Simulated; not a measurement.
# Li4Te2, r2SCAN: a self-consistent calculation at fixed positions

Program: an electronic-structure code (development build), plane waves with its own PAW datasets. The cell is strained, with displaced atoms. It was generated, and needn't be a real material.

## Input

Lengths are in Å, energies in eV and positions fractional. Keys for the starting density, mixing and convergence are left out.

```yaml
crystal:
  lattice:
    - [-3.126739, 6.596713, 3.101187]
    - [3.162717, -0.000306, 3.137778]
    - [3.220527, 3.374308, -0.058116]
  atoms:
    - { symbol: Li, position: [0.105789, 0.449125, 0.246243] }
    - { symbol: Li, position: [0.608807, 0.854416, 0.202783] }
    - { symbol: Li, position: [0.348589, 0.127813, 0.7826] }
    - { symbol: Li, position: [0.870702, 0.686329, 0.710911] }
    - { symbol: Te, position: [0.019319, 0.943634, 0.959995] }
    - { symbol: Te, position: [0.497482, 0.432532, 0.00106] }
kpoints:
  mp_grid: { grid: [3, 5, 5], shift: [0.5, 0.0, 0.0] }
magnetization:
  spin_polarized: false
scf:
  occupations: { method: gaussian, width: 0.0758 }
  lower_state_search: "off"
hamiltonian:
  pseudopotentials: { kind: paw }
  xc: r2scan
basis:
  ecutwfc: 500
```

## Result

- Free energy: -14816.1196 eV per cell, -2469.3533 eV per atom (its zero depends on the PAW datasets)
- Energy extrapolated to zero smearing: -14816.1196 eV per cell
- Valence electrons: 44
- k-points at the start of the run: 38
- Spin: not polarised

Electrons near each atom are the smooth valence density's integral over a sphere (radii in Å: Li 1.40, Te 1.40). The spheres may overlap, only waves up to 11 Å⁻¹ are summed, and the values aren't ionic charges.

| Atom | Electrons |
|---|---|
| Li 1 | 2.97 |
| Li 2 | 2.66 |
| Li 3 | 2.82 |
| Li 4 | 2.69 |
| Te 5 | 14.37 |
| Te 6 | 14.29 |

Long-wave Fourier components of the smooth valence density, as the integral over the cell of the density times exp(-iG·r), in electrons:

| h k l | d, Å | Re | Im |
|---|---|---|---|
| 1 0 0 | 7.360 | 0.18 | -2.20 |
| 1 0 1 | 4.042 | -0.92 | 1.16 |
| 0 1 1 | 3.853 | 0.28 | 2.98 |
| 0 1 0 | 3.831 | 0.24 | 0.70 |
| 0 0 1 | 3.794 | 22.9 | 2.74 |
| 1 -1 0 | 3.705 | 20.2 | -9.76 |
| 1 1 1 | 3.704 | 19.3 | 9.55 |
| 2 0 0 | 3.680 | 22.0 | -2.37 |
| 2 0 1 | 3.335 | 13.4 | -1.93 |
| 1 -1 -1 | 3.182 | 9.58 | -12.0 |
| 1 1 0 | 3.157 | 11.3 | 7.10 |
| 2 -1 0 | 2.956 | -1.89 | -1.13 |
| 1 0 -1 | 2.954 | -1.67 | -4.01 |
| 2 1 1 | 2.945 | 1.36 | -1.75 |

This state isn't known to be the ground state.
